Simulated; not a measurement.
# Na2V2F4O4, PBE +U: a self-consistent calculation at fixed positions

Program: an electronic-structure code (development build), plane waves with its own PAW datasets. The cell matches entry 1000373 of the Crystallography Open Database, at 0.976 times its volume per atom.

## Input

Lengths are in Å, energies in eV and positions fractional. Keys for the starting density, mixing and convergence are left out.

```yaml
crystal:
  lattice:
    - [6.34655927, 0.0, 0.0]
    - [0.0, 3.56057943, 0.0]
    - [-2.4831719, 0.0, 6.71650248]
  atoms:
    - { symbol: Na, position: [0.6349, 0.7429, 0.2086] }
    - { symbol: Na, position: [0.3651, 0.2429, 0.7914] }
    - { symbol: V, position: [0.1387, 0.25, 0.2157] }
    - { symbol: V, position: [0.8613, 0.75, 0.7843] }
    - { symbol: F, position: [0.6214, 0.7366, 0.8816] }
    - { symbol: F, position: [0.3786, 0.2366, 0.1184] }
    - { symbol: F, position: [0.1391, 0.7272, 0.7577] }
    - { symbol: F, position: [0.8609, 0.2272, 0.2423] }
    - { symbol: O, position: [0.9052, 0.2321, 0.8573] }
    - { symbol: O, position: [0.0948, 0.7321, 0.1427] }
    - { symbol: O, position: [0.7135, 0.7521, 0.5572] }
    - { symbol: O, position: [0.2865, 0.2521, 0.4428] }
kpoints:
  mp_grid: { grid: [3, 5, 3], shift: [0.5, 0.5, 0.0] }
magnetization:
  spin_polarized: true
scf:
  occupations: { method: methfessel_paxton, width: 0.2744 }
hamiltonian:
  pseudopotentials: { kind: paw }
  xc: pbe
  hubbard:
    projectors: all-electron-ortho-atomic
    sites: [{ species: V, l: d, u_eff: 6.78 }]
basis:
  ecutwfc: 420
```

## Result

- Free energy: -14296.6724 eV per cell, -1191.3894 eV per atom (its zero depends on the PAW datasets)
- Energy extrapolated to zero smearing: -14296.6724 eV per cell
- Valence electrons: 96
- k-points at the start of the run: 15
- Spin: collinear, with every site's spin moment under 0.01 μB

Electrons near each atom are the smooth valence density's integral over a sphere (radii in Å: Na 1.40, V 1.40, F 0.96, O 0.95). The spheres may overlap, only waves up to 11 Å⁻¹ are summed, and the values aren't ionic charges.

| Atom | Electrons |
|---|---|
| Na 1 | 8.41 |
| Na 2 | 8.41 |
| V 3 | 14.44 |
| V 4 | 14.44 |
| F 5 | 6.76 |
| F 6 | 6.76 |
| F 7 | 6.76 |
| F 8 | 6.76 |
| O 9 | 5.77 |
| O 10 | 5.77 |
| O 11 | 5.76 |
| O 12 | 5.76 |

Long-wave Fourier components of the smooth valence density, as its integral over the cell times exp(-iG·r), in electrons:

| h k l | d, Å | Re | Im |
|---|---|---|---|
| 0 0 1 | 6.716 | 16.1 | 0.00 |
| 1 0 0 | 5.953 | 9.30 | 0.00 |
| 1 0 -1 | 5.501 | 11.2 | 0.00 |
| 1 0 1 | 3.842 | -6.33 | 0.00 |
| 1 0 -2 | 3.488 | -7.23 | 0.00 |
| 0 0 2 | 3.358 | -33.3 | 0.00 |
| 2 0 -1 | 3.157 | 24.8 | 0.00 |
| 0 1 1 | 3.146 | -17.8 | -0.78 |
| 0 1 -1 | 3.146 | 17.8 | 0.78 |
| 1 1 0 | 3.056 | -25.4 | 0.84 |
| 1 -1 0 | 3.056 | 25.4 | 0.84 |
| 1 1 -1 | 2.989 | 14.6 | 0.00 |
| 1 -1 -1 | 2.989 | -14.6 | 0.00 |
| 2 0 0 | 2.976 | -10.6 | 0.00 |

This state isn't known to be the ground state.
